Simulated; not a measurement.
# Cs2BrF8, r2SCAN: a self-consistent calculation at fixed positions

Program: an electronic-structure code (development build), plane waves with its own PAW datasets. The cell is a crystal's, with a point defect. It was generated, and needn't be a real material.

## Input

Lengths are in Å, energies in eV and positions fractional. Keys for the starting density, mixing and convergence are left out.

```yaml
crystal:
  lattice:
    - [0.113334, 6.882316, -0.002023]
    - [5.538496, 0.091941, 0.036087]
    - [2.785758, 3.488955, -6.066547]
  atoms:
    - { symbol: Cs, position: [0.208998, 0.187262, 0.596623] }
    - { symbol: Cs, position: [0.810202, 0.799038, 0.408881] }
    - { symbol: Br, position: [0.976179, 0.47814, 0.987922] }
    - { symbol: F, position: [0.375639, 0.815601, 0.315896] }
    - { symbol: F, position: [0.659072, 0.151481, 0.662453] }
    - { symbol: F, position: [0.32857, 0.557954, 0.79342] }
    - { symbol: F, position: [0.940446, 0.629664, 0.766798] }
    - { symbol: F, position: [0.687864, 0.384995, 0.229205] }
    - { symbol: F, position: [0.087095, 0.400183, 0.21317] }
    - { symbol: F, position: [0.768384, 0.97663, 0.023666] }
    - { symbol: F, position: [0.232757, 0.014094, 1.9e-05] }
kpoints:
  mp_grid: { grid: [3, 4, 3], shift: [0.0, 0.0, 0.5] }
magnetization:
  spin_polarized: false
scf:
  occupations: { method: fermi_dirac }
  lower_state_search: "off"
hamiltonian:
  pseudopotentials: { kind: paw }
  xc: r2scan
total_charge: -2
basis:
  ecutwfc: 500
```

## Result

- Free energy: -20631.7962 eV per cell, -1875.6178 eV per atom (its zero depends on the PAW datasets)
- Energy extrapolated to zero smearing: -20631.6597 eV per cell
- Valence electrons: 83
- k-points at the start of the run: 19
- Spin: not polarised

Electrons near each atom are the smooth valence density's integral over a sphere (radii in Å: Cs 1.40, Br 1.40, F 0.96). The spheres may overlap, only waves up to 11 Å⁻¹ are summed, and the values aren't ionic charges.

| Atom | Electrons |
|---|---|
| Cs 1 | 6.73 |
| Cs 2 | 6.74 |
| Br 3 | 6.90 |
| F 4 | 6.59 |
| F 5 | 6.61 |
| F 6 | 6.64 |
| F 7 | 6.82 |
| F 8 | 6.70 |
| F 9 | 6.68 |
| F 10 | 6.62 |
| F 11 | 6.60 |

Long-wave Fourier components of the smooth valence density, as its integral over the cell times exp(-iG·r), in electrons:

| h k l | d, Å | Re | Im |
|---|---|---|---|
| 0 0 1 | 6.083 | 6.57 | -0.97 |
| 1 0 1 | 5.991 | 12.4 | -0.58 |
| 1 0 0 | 5.986 | 8.32 | 0.58 |
| 0 1 0 | 5.064 | -1.51 | -0.51 |
| 0 1 1 | 5.014 | -0.19 | -0.83 |
| 1 1 1 | 4.384 | -15.5 | -2.04 |
| 1 -1 0 | 4.245 | -9.53 | 1.99 |
| 1 1 0 | 3.574 | -6.55 | 2.52 |
| 1 1 2 | 3.540 | -3.44 | -0.67 |
| 1 -1 1 | 3.499 | -0.13 | 3.28 |
| 1 0 2 | 3.495 | 9.23 | -0.68 |
| 1 0 -1 | 3.492 | 4.60 | -2.70 |
| 1 -1 -1 | 3.464 | -4.59 | -1.32 |
| 2 0 1 | 3.440 | -7.40 | 1.89 |

This state isn't known to be the ground state.
